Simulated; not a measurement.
# S6Be2Cl2As4, a composed functional: a self-consistent calculation at fixed positions

Program: an electronic-structure code (development build), plane waves with its own PAW datasets. The cell is a known structure type with other elements put in, at an estimated volume, with no exact symmetry. It was generated, and needn't be a real material.

## Input

Lengths are in Å, energies in eV and positions fractional. Keys for the starting density, mixing and convergence are left out.

```yaml
crystal:
  lattice:
    - [7.38446625, 0.02624424, -0.04985628]
    - [0.01351584, 3.78213049, 0.03887055]
    - [-2.41582473, 0.09414084, 10.16995138]
  atoms:
    - { symbol: S, position: [0.045076, 0.272657, 0.155766] }
    - { symbol: S, position: [0.967498, 0.764424, 0.871417] }
    - { symbol: Be, position: [0.047973, 0.276914, 0.414255] }
    - { symbol: Be, position: [0.918394, 0.763796, 0.603621] }
    - { symbol: S, position: [0.695719, 0.285649, 0.579313] }
    - { symbol: S, position: [0.334908, 0.768042, 0.416105] }
    - { symbol: S, position: [0.196426, 0.276372, 0.668611] }
    - { symbol: S, position: [0.789881, 0.720899, 0.331725] }
    - { symbol: Cl, position: [0.576872, 0.254591, 0.897917] }
    - { symbol: Cl, position: [0.402459, 0.732532, 0.095355] }
    - { symbol: As, position: [0.539005, 0.219217, 0.345595] }
    - { symbol: As, position: [0.456447, 0.796852, 0.656248] }
    - { symbol: As, position: [0.19995, 0.251755, 0.926244] }
    - { symbol: As, position: [0.81036, 0.748476, 0.082995] }
kpoints:
  mp_grid: { grid: [3, 5, 2], shift: [0.0, 0.5, 0.5] }
magnetization:
  spin_polarized: false
scf:
  occupations: { method: fermi_dirac, width: 0.0123 }
hamiltonian:
  pseudopotentials: { kind: paw }
  xc:
    exchange: { pbe: { weight: 1.0, kappa: 1.166, mu: 0.2435 } }
    correlation: { pbesol: 1.0 }
basis:
  ecutwfc: 420
```

## Result

- Free energy: -27353.5041 eV per cell, -1953.8217 eV per atom (its zero depends on the PAW datasets)
- Energy extrapolated to zero smearing: -27353.5017 eV per cell
- Valence electrons: 114
- k-points at the start of the run: 15
- Spin: not polarised

Electrons near each atom are the smooth valence density's integral over a sphere (radii in Å: S 1.32, Be 1.31, Cl 1.28, As 1.40). The spheres may overlap, only waves up to 11 Å⁻¹ are summed, and the values aren't ionic charges.

| Atom | Electrons |
|---|---|
| S 1 | 5.16 |
| S 2 | 5.20 |
| Be 3 | 1.16 |
| Be 4 | 1.24 |
| S 5 | 5.23 |
| S 6 | 5.23 |
| S 7 | 5.16 |
| S 8 | 5.21 |
| Cl 9 | 6.17 |
| Cl 10 | 6.18 |
| As 11 | 13.71 |
| As 12 | 13.61 |
| As 13 | 13.61 |
| As 14 | 13.59 |

Long-wave Fourier components of the smooth valence density, as its integral over the cell times exp(-iG·r), in electrons:

| h k l | d, Å | Re | Im |
|---|---|---|---|
| 0 0 1 | 10.152 | 8.87 | -0.97 |
| 1 0 0 | 7.173 | -16.4 | -0.91 |
| 1 0 -1 | 6.651 | 5.03 | -1.24 |
| 1 0 1 | 5.295 | 34.1 | -2.27 |
| 0 0 2 | 5.076 | 7.07 | -0.17 |
| 1 0 -2 | 4.704 | -0.12 | 1.38 |
| 0 1 0 | 3.781 | 2.69 | -0.21 |
| 1 0 2 | 3.745 | 12.4 | -2.64 |
| 2 0 -1 | 3.666 | -17.9 | 0.20 |
| 2 0 0 | 3.586 | 3.26 | 2.21 |
| 0 1 1 | 3.567 | -1.88 | 1.84 |
| 0 1 -1 | 3.520 | -3.55 | -0.80 |
| 1 0 -3 | 3.387 | -30.7 | -3.29 |
| 0 0 3 | 3.384 | 21.3 | 0.70 |

This state isn't known to be the ground state.
